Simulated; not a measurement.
# GdCu2Ga, PBE: a self-consistent calculation at fixed positions

Program: an electronic-structure code (development build), plane waves with its own PAW datasets. The cell is a known structure type with other elements put in, then strained and with its atoms displaced. It was generated, and needn't be a real material.

## Input

Lengths are in Å, energies in eV and positions fractional. Keys for the starting density, mixing and convergence are left out.

```yaml
crystal:
  lattice:
    - [0.004726, 3.3226, 3.361408]
    - [3.116519, 0.099213, 3.266921]
    - [3.117326, 3.22892, 0.098406]
  atoms:
    - { symbol: Gd, position: [0.451877, 0.511784, 0.505986] }
    - { symbol: Cu, position: [0.2623, 0.244212, 0.270786] }
    - { symbol: Cu, position: [0.797901, 0.719904, 0.710129] }
    - { symbol: Ga, position: [0.02157, 0.004113, 0.932568] }
kpoints:
  mp_grid: { grid: [5, 5, 5], shift: [0.0, 0.0, 0.0] }
magnetization:
  spin_polarized: true
scf:
  occupations: { method: fermi_dirac, width: 0.1191 }
hamiltonian:
  pseudopotentials: { kind: paw }
  xc: pbe
basis:
  ecutwfc: 420
```

## Result

- Free energy: -26366.1790 eV per cell, -6591.5448 eV per atom (its zero depends on the PAW datasets)
- Energy extrapolated to zero smearing: -26366.1406 eV per cell
- Valence electrons: 69
- k-points at the start of the run: 63
- Spin: collinear
- Total spin moment of the cell: about 7.1 μB

Electrons near each atom are the smooth valence density's integral over a sphere (radii in Å: Gd 1.40, Cu 1.40, Ga 1.40). The spheres may overlap, only waves up to 11 Å⁻¹ are summed, and the values aren't ionic charges. The spin moments are the program's own, from other spheres that don't overlap.

| Atom | Electrons | Spin moment, μB |
|---|---|---|
| Gd 1 | 15.97 | 6.85 |
| Cu 2 | 18.67 | 0.01 |
| Cu 3 | 18.63 | 0.01 |
| Ga 4 | 12.10 | -0.01 |

Long-wave Fourier components of the smooth valence density, as its integral over the cell times exp(-iG·r), in electrons:

| h k l | d, Å | Re | Im |
|---|---|---|---|
| 1 1 1 | 3.769 | 2.58 | 0.21 |
| 1 0 0 | 3.761 | 1.77 | -5.75 |
| 0 0 1 | 3.623 | -8.89 | 4.22 |
| 0 1 0 | 3.622 | -4.41 | 0.37 |
| 1 1 0 | 3.261 | -9.84 | 3.32 |
| 1 0 1 | 3.222 | -9.98 | 9.48 |
| 0 1 1 | 3.115 | -8.95 | -2.52 |
| 2 1 1 | 2.363 | 39.9 | -0.44 |
| 1 2 1 | 2.253 | 38.9 | 4.99 |
| 1 0 -1 | 2.251 | 36.5 | -7.29 |
| 1 1 2 | 2.241 | 36.5 | 6.92 |
| 1 -1 0 | 2.237 | 37.6 | -5.27 |
| 0 1 -1 | 2.227 | 38.6 | -2.22 |
| 2 2 1 | 1.989 | -1.72 | -1.68 |

This state isn't known to be the ground state.
